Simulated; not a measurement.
# O2NaFe, PBE: a self-consistent calculation at fixed positions

Program: an electronic-structure code (development build), plane waves with its own PAW datasets. The cell is a known structure type with other elements put in, at an estimated volume. It was generated, and needn't be a real material.

## Input

Lengths are in Å, energies in eV and positions fractional. Keys for the starting density, mixing and convergence are left out.

```yaml
crystal:
  lattice:
    - [0.0, 2.85719519, 0.0]
    - [2.81223936, -1.42859759, 0.0]
    - [-0.5691917, 1.42859759, -5.3100276]
  atoms:
    - { symbol: O, position: [0.278, 0.761, 0.205] }
    - { symbol: O, position: [0.722, 0.239, 0.795] }
    - { symbol: Na, position: [0.5, 0.5, 0.5] }
    - { symbol: Fe, position: [0.0, 0.0, 0.0], spin: 4, spin_axis: [1.0, 0.0, 0.0] }
kpoints:
  mp_grid: { grid: [7, 6, 4], shift: [0.5, 0.5, 0.0] }
magnetization:
  noncollinear: true
  spin_orbit: false
  spin_spiral: { q: [0.0, 0.0, 0.0] }
scf:
  occupations: { method: fermi_dirac }
hamiltonian:
  pseudopotentials: { kind: paw }
  xc: pbe
basis:
  ecutwfc: 420
```

## Result

- Free energy: -7102.2404 eV per cell, -1775.5601 eV per atom (its zero depends on the PAW datasets)
- Energy extrapolated to zero smearing: -7102.1973 eV per cell
- Valence electrons: 37
- k-points at the start of the run: 84
- Spin: spinor wavefunctions

Electrons near each atom are the smooth valence density's integral over a sphere (radii in Å: O 0.95, Na 1.40, Fe 1.40). The spheres may overlap, only waves up to 11 Å⁻¹ are summed, and the values aren't ionic charges. The spin moments are the program's own, under a smooth weight round each atom that overlaps its neighbours', so an atom can show some of a neighbour's spin and they needn't add up to the total. Each is in the spiral's frame at its atom.

| Atom | Electrons | Spin moment (x, y, z), μB |
|---|---|---|
| O 1 | 5.66 | 0.38, 0.00, 0.00 |
| O 2 | 5.66 | 0.38, 0.00, 0.00 |
| Na 3 | 8.55 | 0.01, 0.00, 0.00 |
| Fe 4 | 16.00 | 2.70, 0.00, 0.00 |

Long-wave Fourier components of the smooth valence density, as the integral over the cell of the density times exp(-iG·r), in electrons:

| h k l | d, Å | Re | Im |
|---|---|---|---|
| 0 0 1 | 5.310 | 9.15 | 0.00 |
| 0 1 0 | 2.796 | 4.93 | 0.00 |
| 0 0 2 | 2.655 | 9.79 | 0.00 |
| 0 1 -1 | 2.591 | 9.00 | 0.00 |
| 1 -1 1 | 2.502 | 2.60 | 0.00 |
| 1 0 0 | 2.502 | 2.60 | 0.00 |
| 1 0 1 | 2.448 | 8.41 | 0.00 |
| 1 -1 0 | 2.448 | 8.41 | 0.00 |
| 0 1 1 | 2.372 | 22.8 | 0.00 |
| 1 0 -1 | 2.115 | 20.2 | 0.00 |
| 1 -1 2 | 2.115 | 20.2 | 0.00 |
| 0 1 -2 | 2.037 | -0.47 | 0.00 |
| 1 -1 -1 | 2.020 | 0.83 | 0.00 |
| 1 0 2 | 2.020 | 0.83 | 0.00 |

This state isn't known to be the ground state.
